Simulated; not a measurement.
# Ba3In2Br2O5, PBE: a self-consistent calculation at fixed positions

Program: an electronic-structure code (development build), plane waves with its own PAW datasets. The cell matches entry 2002540 of the Crystallography Open Database, at 1.035 times its volume per atom.

## Input

Lengths are in Å, energies in eV and positions fractional. Keys for the starting density, mixing and convergence are left out.

```yaml
crystal:
  lattice:
    - [0.0, 4.304173, 0.0]
    - [4.304173, 0.0, 0.0]
    - [2.152086, 2.152086, -13.078226]
  atoms:
    - { symbol: Ba, position: [0.5, 0.5, 0.0] }
    - { symbol: Ba, position: [0.3448, 0.3448, 0.3104] }
    - { symbol: Ba, position: [0.6552, 0.6552, 0.6896] }
    - { symbol: In, position: [0.0794, 0.0794, 0.8412] }
    - { symbol: In, position: [0.9206, 0.9206, 0.1588] }
    - { symbol: Br, position: [0.2048, 0.2048, 0.5904] }
    - { symbol: Br, position: [0.7952, 0.7952, 0.4096] }
    - { symbol: O, position: [0.5896, 0.0896, 0.8208] }
    - { symbol: O, position: [0.0896, 0.5896, 0.8208] }
    - { symbol: O, position: [0.4104, 0.9104, 0.1792] }
    - { symbol: O, position: [0.9104, 0.4104, 0.1792] }
    - { symbol: O, position: [0.0, 0.0, 0.0] }
kpoints:
  mp_grid: { grid: [4, 4, 2], shift: [0.5, 0.5, 0.0] }
magnetization:
  spin_polarized: false
scf:
  occupations: { method: fermi_dirac }
  lower_state_search: "off"
hamiltonian:
  pseudopotentials: { kind: paw }
  xc: pbe
basis:
  ecutwfc: 420
```

## Result

- Free energy: -37460.8537 eV per cell, -3121.7378 eV per atom (its zero depends on the PAW datasets)
- Energy extrapolated to zero smearing: -37460.8537 eV per cell
- Valence electrons: 100
- k-points at the start of the run: 12
- Spin: not polarised

Electrons near each atom are the smooth valence density's integral over a sphere (radii in Å: Ba 1.40, In 1.40, Br 1.40, O 0.95). The spheres may overlap, only waves up to 11 Å⁻¹ are summed, and the values aren't ionic charges.

| Atom | Electrons |
|---|---|
| Ba 1 | 7.31 |
| Ba 2 | 7.39 |
| Ba 3 | 7.39 |
| In 4 | 11.63 |
| In 5 | 11.63 |
| Br 6 | 6.13 |
| Br 7 | 6.13 |
| O 8 | 5.63 |
| O 9 | 5.63 |
| O 10 | 5.63 |
| O 11 | 5.63 |
| O 12 | 5.67 |

Long-wave Fourier components of the smooth valence density, as its integral over the cell times exp(-iG·r), in electrons:

| h k l | d, Å | Re | Im |
|---|---|---|---|
| 0 0 1 | 13.078 | 20.9 | 0.00 |
| 0 0 2 | 6.539 | -16.6 | 0.00 |
| 0 0 3 | 4.359 | -17.3 | 0.00 |
| 0 1 0 | 4.247 | 12.7 | 0.00 |
| 0 1 1 | 4.247 | 12.7 | 0.00 |
| 1 0 0 | 4.247 | 12.7 | 0.00 |
| 1 0 1 | 4.247 | 12.7 | 0.00 |
| 0 1 2 | 3.860 | 5.08 | 0.00 |
| 1 0 2 | 3.860 | 5.08 | 0.00 |
| 0 1 -1 | 3.860 | 5.08 | 0.00 |
| 1 0 -1 | 3.860 | 5.08 | 0.00 |
| 0 1 -2 | 3.324 | -6.63 | 0.00 |
| 1 0 -2 | 3.324 | -6.63 | 0.00 |
| 0 1 3 | 3.324 | -6.63 | 0.00 |

This state isn't known to be the ground state.
